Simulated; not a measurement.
# CoSc, a composed functional: a self-consistent calculation at fixed positions

Program: an electronic-structure code (development build), plane waves with its own PAW datasets. The cell is a known structure type with other elements put in, at an estimated volume. It was generated, and needn't be a real material.

## Input

Lengths are in Å, energies in eV and positions fractional. Keys for the starting density, mixing and convergence are left out.

```yaml
crystal:
  lattice:
    - [3.135837, 0.0, 0.0]
    - [0.0, 3.135837, 0.0]
    - [0.0, 0.0, 3.135837]
  atoms:
    - { symbol: Co, position: [0.0, 0.0, 0.0] }
    - { symbol: Sc, position: [0.5, 0.5, 0.5] }
kpoints:
  mp_grid: { grid: [4, 4, 4], shift: [0, 0, 0] }
magnetization:
  spin_polarized: false
scf:
  occupations: { method: methfessel_paxton, width: 0.0478 }
hamiltonian:
  pseudopotentials: { kind: paw }
  xc: { exchange: pbe, correlation: pbe, exx: { coeff: 0.148 } }
basis:
  ecutwfc: 420
```

## Result

The hybrid ran on the mesh above. Its free energy and density were then corrected to a 6×6×6 mesh, by adding the change that a PBE run showed between the two meshes.

- Free energy: -7261.5150 eV per cell, -3630.7575 eV per atom (its zero depends on the PAW datasets)
- Valence electrons: 28
- k-points at the start of the run: 10
- Spin: not polarised

Electrons near each atom are the smooth valence density's integral over a sphere (radii in Å: Co 1.39, Sc 1.40). The spheres may overlap, only waves up to 11 Å⁻¹ are summed, and the values aren't ionic charges.

| Atom | Electrons |
|---|---|
| Co 1 | 16.77 |
| Sc 2 | 9.70 |

Long-wave Fourier components of the smooth valence density, as its integral over the cell times exp(-iG·r), in electrons:

| h k l | d, Å | Re | Im |
|---|---|---|---|
| 0 0 1 | 3.136 | 6.39 | 0.00 |
| 0 1 0 | 3.136 | 6.39 | 0.00 |
| 1 0 0 | 3.136 | 6.39 | 0.00 |
| 0 1 1 | 2.217 | 15.0 | 0.00 |
| 0 1 -1 | 2.217 | 15.0 | 0.00 |
| 1 0 1 | 2.217 | 15.0 | 0.00 |
| 1 0 -1 | 2.217 | 15.0 | 0.00 |
| 1 1 0 | 2.217 | 15.0 | 0.00 |
| 1 -1 0 | 2.217 | 15.0 | 0.00 |
| 1 1 1 | 1.810 | 5.15 | 0.00 |
| 1 1 -1 | 1.810 | 5.15 | 0.00 |
| 1 -1 1 | 1.810 | 5.15 | 0.00 |
| 1 -1 -1 | 1.810 | 5.15 | 0.00 |
| 0 0 2 | 1.568 | 10.1 | 0.00 |

This state isn't known to be the ground state.
